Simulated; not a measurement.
# Pd3Ge3Y3, PBEsol with spin-orbit coupling: a self-consistent calculation at fixed positions

Program: an electronic-structure code (development build), plane waves with its own PAW datasets. The cell is a known structure type with other elements put in, then strained and with its atoms displaced. It was generated, and needn't be a real material.

## Input

Lengths are in Å, energies in eV and positions fractional. Keys for the starting density, mixing and convergence are left out.

```yaml
crystal:
  lattice:
    - [3.806622, 6.48327, -0.09553]
    - [-3.807363, 6.483697, -0.007652]
    - [-0.042544, -0.02884, 3.537977]
  atoms:
    - { symbol: Pd, position: [0.97782, 0.997137, 0.580954] }
    - { symbol: Ge, position: [0.197532, 0.787303, 0.947561] }
    - { symbol: Ge, position: [0.7449, 0.991662, 0.930502] }
    - { symbol: Ge, position: [0.975581, 0.262035, 0.071744] }
    - { symbol: Pd, position: [0.337904, 0.295282, 0.007352] }
    - { symbol: Pd, position: [0.678339, 0.641849, 0.110154] }
    - { symbol: "Y", position: [0.67781, 0.363977, 0.561403] }
    - { symbol: "Y", position: [0.418944, 0.980943, 0.498365] }
    - { symbol: "Y", position: [0.958424, 0.617876, 0.540151] }
kpoints:
  mp_grid: { grid: [3, 3, 5], shift: [0.0, 0.0, 0.5] }
magnetization:
  noncollinear: true
  spin_orbit: true
scf:
  occupations: { method: fermi_dirac, width: 0.1019 }
hamiltonian:
  pseudopotentials: { kind: paw_fr }
  xc: pbesol
basis:
  ecutwfc: 420
```

## Result

- Free energy: -44877.3252 eV per cell, -4986.3695 eV per atom (its zero depends on the PAW datasets)
- Energy extrapolated to zero smearing: -44877.2627 eV per cell
- Valence electrons: 129
- k-points at the start of the run: 23
- Spin: spinor wavefunctions, with every site's spin moment under 0.01 μB

Electrons near each atom are the smooth valence density's integral over a sphere (radii in Å: Pd 1.40, Ge 1.40, Y 1.40). The spheres may overlap, only waves up to 11 Å⁻¹ are summed, and the values aren't ionic charges.

| Atom | Electrons |
|---|---|
| Pd 1 | 18.09 |
| Ge 2 | 13.34 |
| Ge 3 | 13.31 |
| Ge 4 | 13.16 |
| Pd 5 | 17.24 |
| Pd 6 | 17.59 |
| Y 7 | 9.22 |
| Y 8 | 9.00 |
| Y 9 | 9.08 |

Long-wave Fourier components of the smooth valence density, as its integral over the cell times exp(-iG·r), in electrons:

| h k l | d, Å | Re | Im |
|---|---|---|---|
| 0 1 0 | 6.566 | 12.5 | -1.99 |
| 1 0 0 | 6.563 | 13.6 | 11.8 |
| 1 1 0 | 6.483 | 4.13 | -2.40 |
| 1 -1 0 | 3.806 | 16.0 | -3.65 |
| 1 2 0 | 3.759 | 19.7 | 18.6 |
| 2 1 0 | 3.758 | 31.1 | -1.28 |
| 0 0 1 | 3.537 | 22.7 | 4.57 |
| 0 2 0 | 3.283 | -4.56 | 3.47 |
| 2 0 0 | 3.282 | -5.54 | 4.33 |
| 2 2 0 | 3.241 | 2.54 | -2.45 |
| 1 0 -1 | 3.151 | -10.2 | -11.9 |
| 0 1 1 | 3.130 | -9.03 | 9.47 |
| 1 1 -1 | 3.126 | 7.53 | -10.8 |
| 0 1 -1 | 3.098 | -5.67 | -17.9 |

This state isn't known to be the ground state.
